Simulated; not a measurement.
# Ba2BiYO6, a composed functional: a self-consistent calculation at fixed positions

Program: an electronic-structure code (development build), plane waves with its own PAW datasets. The cell matches entry 2002487 of the Crystallography Open Database, at 1.004 times its volume per atom.

## Input

Lengths are in Å, energies in eV and positions fractional. Keys for the starting density, mixing and convergence are left out.

```yaml
crystal:
  lattice:
    - [0.0, 4.290531, 4.290531]
    - [4.290531, 0.0, 4.290531]
    - [4.290531, 4.290531, 0.0]
  atoms:
    - { symbol: Ba, position: [0.25, 0.25, 0.25] }
    - { symbol: Ba, position: [0.75, 0.75, 0.75] }
    - { symbol: Bi, position: [0.0, 0.0, 0.0] }
    - { symbol: "Y", position: [0.5, 0.5, 0.5] }
    - { symbol: O, position: [0.754, 0.246, 0.246] }
    - { symbol: O, position: [0.246, 0.754, 0.246] }
    - { symbol: O, position: [0.246, 0.754, 0.754] }
    - { symbol: O, position: [0.754, 0.246, 0.754] }
    - { symbol: O, position: [0.246, 0.246, 0.754] }
    - { symbol: O, position: [0.754, 0.754, 0.246] }
kpoints:
  mp_grid: { grid: [2, 2, 2], shift: [0, 0, 0] }
magnetization:
  spin_polarized: false
scf:
  occupations: { method: fermi_dirac, width: 0.0574 }
hamiltonian:
  pseudopotentials: { kind: paw }
  xc: { exchange: pbe, correlation: pbe, exx: { coeff: 0.218 } }
basis:
  ecutwfc: 420
```

## Result

The hybrid ran on the mesh above. Its free energy and density were then corrected to a 4×4×4 mesh, by adding the change that a PBE run showed between the two meshes.

- Free energy: -31566.5731 eV per cell, -3156.6573 eV per atom (its zero depends on the PAW datasets)
- Valence electrons: 82
- k-points at the start of the run: 3
- Spin: not polarised

Electrons near each atom are the smooth valence density's integral over a sphere (radii in Å: Ba 1.40, Bi 1.40, Y 1.40, O 0.95). The spheres may overlap, only waves up to 11 Å⁻¹ are summed, and the values aren't ionic charges.

| Atom | Electrons |
|---|---|
| Ba 1 | 7.32 |
| Ba 2 | 7.32 |
| Bi 3 | 13.11 |
| Y 4 | 9.26 |
| O 5 | 5.71 |
| O 6 | 5.71 |
| O 7 | 5.71 |
| O 8 | 5.71 |
| O 9 | 5.71 |
| O 10 | 5.71 |

Long-wave Fourier components of the smooth valence density, as its integral over the cell times exp(-iG·r), in electrons:

| h k l | d, Å | Re | Im |
|---|---|---|---|
| 0 0 1 | 4.954 | 4.13 | 0.00 |
| 0 1 0 | 4.954 | 4.13 | 0.00 |
| 1 0 0 | 4.954 | 4.13 | 0.00 |
| 1 1 1 | 4.954 | 4.13 | 0.00 |
| 0 1 1 | 4.290 | 17.1 | 0.00 |
| 1 0 1 | 4.290 | 17.1 | 0.00 |
| 1 1 0 | 4.290 | 17.1 | 0.00 |
| 0 1 -1 | 3.034 | 10.9 | 0.00 |
| 1 0 -1 | 3.034 | 10.9 | 0.00 |
| 1 1 2 | 3.034 | 10.9 | 0.00 |
| 1 2 1 | 3.034 | 10.9 | 0.00 |
| 1 -1 0 | 3.034 | 10.9 | 0.00 |
| 2 1 1 | 3.034 | 10.9 | 0.00 |
| 1 1 -1 | 2.587 | 1.98 | 0.00 |

This state isn't known to be the ground state.
